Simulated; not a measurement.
# B3Si2Tb2, a composed functional: a self-consistent calculation at fixed positions

Program: an electronic-structure code (development build), plane waves with its own PAW datasets. The cell is a known structure type with other elements put in, at an estimated volume. It was generated, and needn't be a real material.

## Input

Lengths are in Å, energies in eV and positions fractional. Keys for the starting density, mixing and convergence are left out.

```yaml
crystal:
  lattice:
    - [0.0, 3.767281, 0.0]
    - [4.74845, -1.88364, 0.0]
    - [1.186968, 0.0, -6.04446]
  atoms:
    - { symbol: B, position: [0.0, 0.0, 0.0] }
    - { symbol: B, position: [0.306, 0.612, 0.8662] }
    - { symbol: B, position: [0.694, 0.388, 0.1338] }
    - { symbol: Si, position: [0.0931, 0.1862, 0.3596] }
    - { symbol: Si, position: [0.9069, 0.8138, 0.6404] }
    - { symbol: Tb, position: [0.61976, 0.23952, 0.67775] }
    - { symbol: Tb, position: [0.38024, 0.76048, 0.32225] }
kpoints:
  mp_grid: { grid: [5, 4, 3], shift: [0.5, 0.5, 0.0] }
magnetization:
  spin_polarized: false
scf:
  occupations: { method: fermi_dirac }
  lower_state_search: standard
hamiltonian:
  pseudopotentials: { kind: paw }
  xc: { exchange: r2scan, correlation: pbesol }
basis:
  ecutwfc: 500
```

## Result

- Free energy: -21675.6680 eV per cell, -3096.5240 eV per atom (its zero depends on the PAW datasets)
- Energy extrapolated to zero smearing: -21675.6026 eV per cell
- Valence electrons: 55
- k-points at the start of the run: 30
- Spin: not polarised

Electrons near each atom are the smooth valence density's integral over a sphere (radii in Å: B 1.15, Si 1.40, Tb 1.40). The spheres may overlap, only waves up to 11 Å⁻¹ are summed, and the values aren't ionic charges.

| Atom | Electrons |
|---|---|
| B 1 | 2.26 |
| B 2 | 2.26 |
| B 3 | 2.26 |
| Si 4 | 3.78 |
| Si 5 | 3.78 |
| Tb 6 | 17.00 |
| Tb 7 | 17.00 |

Long-wave Fourier components of the smooth valence density, as its integral over the cell times exp(-iG·r), in electrons:

| h k l | d, Å | Re | Im |
|---|---|---|---|
| 0 0 1 | 6.045 | -12.5 | 0.00 |
| 0 1 0 | 4.660 | 2.72 | 0.00 |
| 0 1 1 | 4.091 | 18.8 | 0.00 |
| 1 0 0 | 3.493 | -15.7 | 0.00 |
| 1 -1 0 | 3.493 | -15.7 | 0.00 |
| 0 1 -1 | 3.388 | -20.6 | 0.00 |
| 1 0 1 | 3.123 | -6.69 | 0.00 |
| 1 -1 -1 | 3.123 | -6.69 | 0.00 |
| 0 0 2 | 3.022 | -13.6 | 0.00 |
| 1 0 -1 | 2.934 | 19.8 | 0.00 |
| 1 -1 1 | 2.934 | 19.8 | 0.00 |
| 0 1 2 | 2.793 | -16.6 | 0.00 |
| 1 1 0 | 2.397 | 13.8 | 0.00 |
| 1 -2 0 | 2.397 | 13.8 | 0.00 |

This state isn't known to be the ground state.
